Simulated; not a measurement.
# Li6Ag3In3, r2SCAN: a self-consistent calculation at fixed positions

Program: an electronic-structure code (development build), plane waves with its own PAW datasets. The cell is a slab in vacuum. It was generated, and needn't be a real material.

## Input

Lengths are in Å, energies in eV and positions fractional. Keys for the starting density, mixing and convergence are left out.

```yaml
crystal:
  lattice:
    - [4.588094, 0.0, 0.0]
    - [2.430417, -3.920295, 0.0]
    - [0.0, 0.0, 27.64386317]
  atoms:
    - { symbol: Li, position: [0.455852, 0.45172, 0.37856852] }
    - { symbol: Li, position: [0.797355, 0.806102, 0.51874047] }
    - { symbol: Li, position: [0.116469, 0.149619, 0.65840841] }
    - { symbol: Ag, position: [0.791763, 0.789658, 0.30748235] }
    - { symbol: Ag, position: [0.11952, 0.141087, 0.44970531] }
    - { symbol: Ag, position: [0.45474, 0.489149, 0.58764013] }
    - { symbol: In, position: [0.123055, 0.121813, 0.34411906] }
    - { symbol: In, position: [0.472037, 0.453175, 0.48287577] }
    - { symbol: In, position: [0.797431, 0.814022, 0.62137639] }
    - { symbol: Li, position: [0.782297, 0.809397, 0.41430442] }
    - { symbol: Li, position: [0.126171, 0.147673, 0.55305443] }
    - { symbol: Li, position: [0.455041, 0.491779, 0.69251765] }
kpoints:
  mp_grid: { grid: [5, 5, 1], shift: [0.5, 0.0, 0.0] }
magnetization:
  spin_polarized: false
scf:
  occupations: { method: gaussian, width: 0.0695 }
  lower_state_search: "off"
hamiltonian:
  pseudopotentials: { kind: paw }
  xc: r2scan
efield:
  axis: 3
  dipole_correction: true
basis:
  ecutwfc: 500
```

## Result

- Free energy: -40879.4022 eV per cell, -3406.6168 eV per atom (its zero depends on the PAW datasets)
- Energy extrapolated to zero smearing: -40879.3985 eV per cell
- Valence electrons: 114
- k-points at the start of the run: 13
- Spin: not polarised

Electrons near each atom are the smooth valence density's integral over a sphere (radii in Å: Li 1.40, Ag 1.40, In 1.40). The spheres may overlap, only waves up to 11 Å⁻¹ are summed, and the values aren't ionic charges.

| Atom | Electrons |
|---|---|
| Li 1 | 2.67 |
| Li 2 | 2.72 |
| Li 3 | 2.62 |
| Ag 4 | 17.98 |
| Ag 5 | 18.15 |
| Ag 6 | 18.14 |
| In 7 | 11.48 |
| In 8 | 11.55 |
| In 9 | 11.53 |
| Li 10 | 2.66 |
| Li 11 | 2.68 |
| Li 12 | 2.40 |

Long-wave Fourier components of the smooth valence density, as its integral over the cell times exp(-iG·r), in electrons:

| h k l | d, Å | Re | Im |
|---|---|---|---|
| 0 0 1 | 27.644 | -83.3 | -13.8 |
| 0 0 2 | 13.822 | 20.9 | 6.84 |
| 0 0 3 | 9.215 | 18.3 | 12.3 |
| 0 0 4 | 6.911 | -14.7 | -15.9 |
| 0 0 5 | 5.529 | -4.09 | -6.91 |
| 0 0 6 | 4.607 | 5.95 | 35.5 |
| 1 1 0 | 4.019 | 1.15 | -1.38 |
| 1 1 1 | 3.978 | -16.8 | 18.2 |
| 1 1 -1 | 3.978 | 0.92 | -11.0 |
| 0 0 7 | 3.949 | 8.64 | -43.5 |
| 0 1 0 | 3.920 | -0.35 | 1.18 |
| 1 0 0 | 3.900 | 0.78 | 0.91 |
| 0 1 1 | 3.881 | 4.96 | -9.25 |
| 0 1 -1 | 3.881 | 2.55 | 21.4 |

This state isn't known to be the ground state.
